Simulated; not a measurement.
# Pb2Ti2O6, r2SCAN: a self-consistent calculation at fixed positions

Program: an electronic-structure code (development build), plane waves with its own PAW datasets. The cell matches entry 2107527 of the Crystallography Open Database, at 1.020 times its volume per atom.

## Input

Lengths are in Å, energies in eV and positions fractional. Keys for the starting density, mixing and convergence are left out.

```yaml
crystal:
  lattice:
    - [7.94679408, 0.0, 0.0]
    - [0.0, 3.97339704, 0.0]
    - [0.0, 0.0, 4.05281667]
  atoms:
    - { symbol: Pb, position: [0.0, 0.0, 0.0] }
    - { symbol: Pb, position: [0.5, 0.0, 0.0] }
    - { symbol: Ti, position: [0.25, 0.5, 0.523] }
    - { symbol: Ti, position: [0.75, 0.5, 0.523] }
    - { symbol: O, position: [0.25, 0.5, 0.066] }
    - { symbol: O, position: [0.75, 0.5, 0.066] }
    - { symbol: O, position: [0.25, 0.0, 0.567] }
    - { symbol: O, position: [0.75, 0.0, 0.567] }
    - { symbol: O, position: [0.0, 0.5, 0.567] }
    - { symbol: O, position: [0.5, 0.5, 0.567] }
kpoints:
  mp_grid: { grid: [3, 5, 5], shift: [0.5, 0.0, 0.0] }
magnetization:
  spin_polarized: true
scf:
  occupations: { method: fermi_dirac }
hamiltonian:
  pseudopotentials: { kind: paw }
  xc: r2scan
basis:
  ecutwfc: 500
```

## Result

- Free energy: -32271.5642 eV per cell, -3227.1564 eV per atom (its zero depends on the PAW datasets)
- Energy extrapolated to zero smearing: -32271.5642 eV per cell
- Valence electrons: 88
- k-points at the start of the run: 18
- Spin: collinear, with every site's spin moment under 0.01 μB

Electrons near each atom are the smooth valence density's integral over a sphere (radii in Å: Pb 1.40, Ti 1.40, O 0.95). The spheres may overlap, only waves up to 11 Å⁻¹ are summed, and the values aren't ionic charges.

| Atom | Electrons |
|---|---|
| Pb 1 | 11.76 |
| Pb 2 | 11.76 |
| Ti 3 | 11.72 |
| Ti 4 | 11.72 |
| O 5 | 5.71 |
| O 6 | 5.71 |
| O 7 | 5.71 |
| O 8 | 5.71 |
| O 9 | 5.71 |
| O 10 | 5.71 |

Long-wave Fourier components of the smooth valence density, as its integral over the cell times exp(-iG·r), in electrons:

| h k l | d, Å | Re | Im |
|---|---|---|---|
| 0 0 1 | 4.053 | -7.61 | 6.70 |
| 0 1 0 | 3.973 | -8.68 | 0.00 |
| 2 0 0 | 3.973 | -8.68 | 0.00 |
| 0 1 1 | 2.837 | 19.6 | 1.56 |
| 0 1 -1 | 2.837 | 19.6 | -1.56 |
| 2 0 1 | 2.837 | 19.6 | 1.56 |
| 2 0 -1 | 2.837 | 19.6 | -1.56 |
| 2 1 0 | 2.810 | 18.7 | 0.00 |
| 2 -1 0 | 2.810 | 18.7 | 0.00 |
| 2 1 1 | 2.309 | 19.7 | -7.35 |
| 2 1 -1 | 2.309 | 19.7 | 7.35 |
| 2 -1 1 | 2.309 | 19.7 | -7.35 |
| 2 -1 -1 | 2.309 | 19.7 | 7.35 |
| 0 0 2 | 2.026 | 30.5 | -16.7 |

This state isn't known to be the ground state.
